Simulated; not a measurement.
# Sb2RhMn2, a composed functional: a self-consistent calculation at fixed positions

Program: an electronic-structure code (development build), plane waves with its own PAW datasets. The cell is a crystal's, with a point defect. It was generated, and needn't be a real material.

## Input

Lengths are in Å, energies in eV and positions fractional. Keys for the starting density, mixing and convergence are left out.

```yaml
crystal:
  lattice:
    - [-3.158933, -0.059908, 3.07932]
    - [3.195966, 0.041714, 3.116354]
    - [0.101622, 6.047264, -0.018193]
  atoms:
    - { symbol: Sb, position: [0.986881, 0.027854, 0.986029] }
    - { symbol: Sb, position: [0.500129, 0.516808, 0.46583] }
    - { symbol: Rh, position: [0.001512, 0.516397, 0.238369] }
    - { symbol: Mn, position: [0.014568, 0.998268, 0.509113] }
    - { symbol: Mn, position: [0.527697, 0.516528, 0.995062] }
kpoints:
  mp_grid: { grid: [4, 4, 3], shift: [0.5, 0.0, 0.5] }
magnetization:
  spin_polarized: false
scf:
  occupations: { method: fermi_dirac }
  lower_state_search: "off"
hamiltonian:
  pseudopotentials: { kind: paw }
  xc: { exchange: { b88: 0.4, rpbe: 0.6 }, correlation: pbe }
basis:
  ecutwfc: 420
```

## Result

- Free energy: -27214.6261 eV per cell, -5442.9252 eV per atom (its zero depends on the PAW datasets)
- Energy extrapolated to zero smearing: -27214.3524 eV per cell
- Valence electrons: 77
- k-points at the start of the run: 24
- Spin: not polarised

Electrons near each atom are the smooth valence density's integral over a sphere (radii in Å: Sb 1.40, Rh 1.40, Mn 1.40). The spheres may overlap, only waves up to 11 Å⁻¹ are summed, and the values aren't ionic charges.

| Atom | Electrons |
|---|---|
| Sb 1 | 13.03 |
| Sb 2 | 13.09 |
| Rh 3 | 16.40 |
| Mn 4 | 13.98 |
| Mn 5 | 14.07 |

Long-wave Fourier components of the smooth valence density, as its integral over the cell times exp(-iG·r), in electrons:

| h k l | d, Å | Re | Im |
|---|---|---|---|
| 0 0 1 | 6.045 | 1.36 | -15.4 |
| 0 1 0 | 4.462 | -13.6 | 2.04 |
| 1 0 0 | 4.409 | 13.6 | 1.85 |
| 0 1 1 | 3.622 | -2.27 | 13.9 |
| 1 0 -1 | 3.609 | -1.58 | 12.7 |
| 0 1 -1 | 3.558 | -5.50 | -17.0 |
| 1 0 1 | 3.517 | -2.06 | -4.86 |
| 1 -1 0 | 3.176 | 28.3 | 0.39 |
| 1 1 0 | 3.098 | 27.7 | -4.32 |
| 0 0 2 | 3.022 | 26.8 | 3.08 |
| 1 -1 -1 | 2.850 | 0.09 | -8.40 |
| 1 -1 1 | 2.774 | -1.60 | 11.1 |
| 1 1 -1 | 2.764 | -2.00 | -11.3 |
| 1 1 1 | 2.750 | 0.22 | 7.83 |

This state isn't known to be the ground state.
